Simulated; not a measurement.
# Ce2Ca, r2SCAN: a self-consistent calculation at fixed positions

Program: an electronic-structure code (development build), plane waves with its own PAW datasets. The cell is a crystal's, with a point defect. It was generated, and needn't be a real material.

## Input

Lengths are in Å, energies in eV and positions fractional. Keys for the starting density, mixing and convergence are left out.

```yaml
crystal:
  lattice:
    - [3.563617, -0.009506, -0.006552]
    - [-1.790042, 3.113652, -0.022094]
    - [-0.016195, -0.072409, 8.882495]
  atoms:
    - { symbol: Ce, position: [0.281139, 0.56325, 0.268981] }
    - { symbol: Ce, position: [0.67909, 0.348179, 0.763185] }
    - { symbol: Ca, position: [0.933497, 0.948123, 0.503877] }
kpoints:
  mp_grid: { grid: [6, 6, 2], shift: [0.5, 0.5, 0.5] }
magnetization:
  spin_polarized: false
scf:
  occupations: { method: fermi_dirac, width: 0.0703 }
  lower_state_search: standard
hamiltonian:
  pseudopotentials: { kind: paw }
  xc: r2scan
basis:
  ecutwfc: 500
```

## Result

- Free energy: -14998.0481 eV per cell, -4999.3494 eV per atom (its zero depends on the PAW datasets)
- Energy extrapolated to zero smearing: -14997.9597 eV per cell
- Valence electrons: 34
- k-points at the start of the run: 36
- Spin: not polarised

Electrons near each atom are the smooth valence density's integral over a sphere (radii in Å: Ce 1.40, Ca 1.40). The spheres may overlap, only waves up to 11 Å⁻¹ are summed, and the values aren't ionic charges.

| Atom | Electrons |
|---|---|
| Ce 1 | 9.47 |
| Ce 2 | 9.42 |
| Ca 3 | 8.86 |

Long-wave Fourier components of the smooth valence density, as its integral over the cell times exp(-iG·r), in electrons:

| h k l | d, Å | Re | Im |
|---|---|---|---|
| 0 0 1 | 8.882 | -9.62 | 0.26 |
| 0 0 2 | 4.441 | -7.25 | 2.64 |
| 0 1 0 | 3.109 | -1.59 | -0.17 |
| 1 -1 0 | 3.099 | 2.49 | 1.03 |
| 1 0 0 | 3.085 | 2.31 | 1.95 |
| 0 0 3 | 2.961 | -4.69 | 0.15 |
| 0 1 -1 | 2.949 | -9.97 | -3.81 |
| 1 -1 1 | 2.930 | 2.33 | -2.42 |
| 1 0 -1 | 2.924 | 2.94 | -0.52 |
| 1 -1 -1 | 2.921 | -13.3 | -0.22 |
| 0 1 1 | 2.919 | 0.15 | -0.66 |
| 1 0 1 | 2.904 | -12.9 | -2.24 |
| 0 1 -2 | 2.566 | 9.15 | 4.21 |
| 1 -1 2 | 2.547 | 6.71 | -0.51 |

This state isn't known to be the ground state.
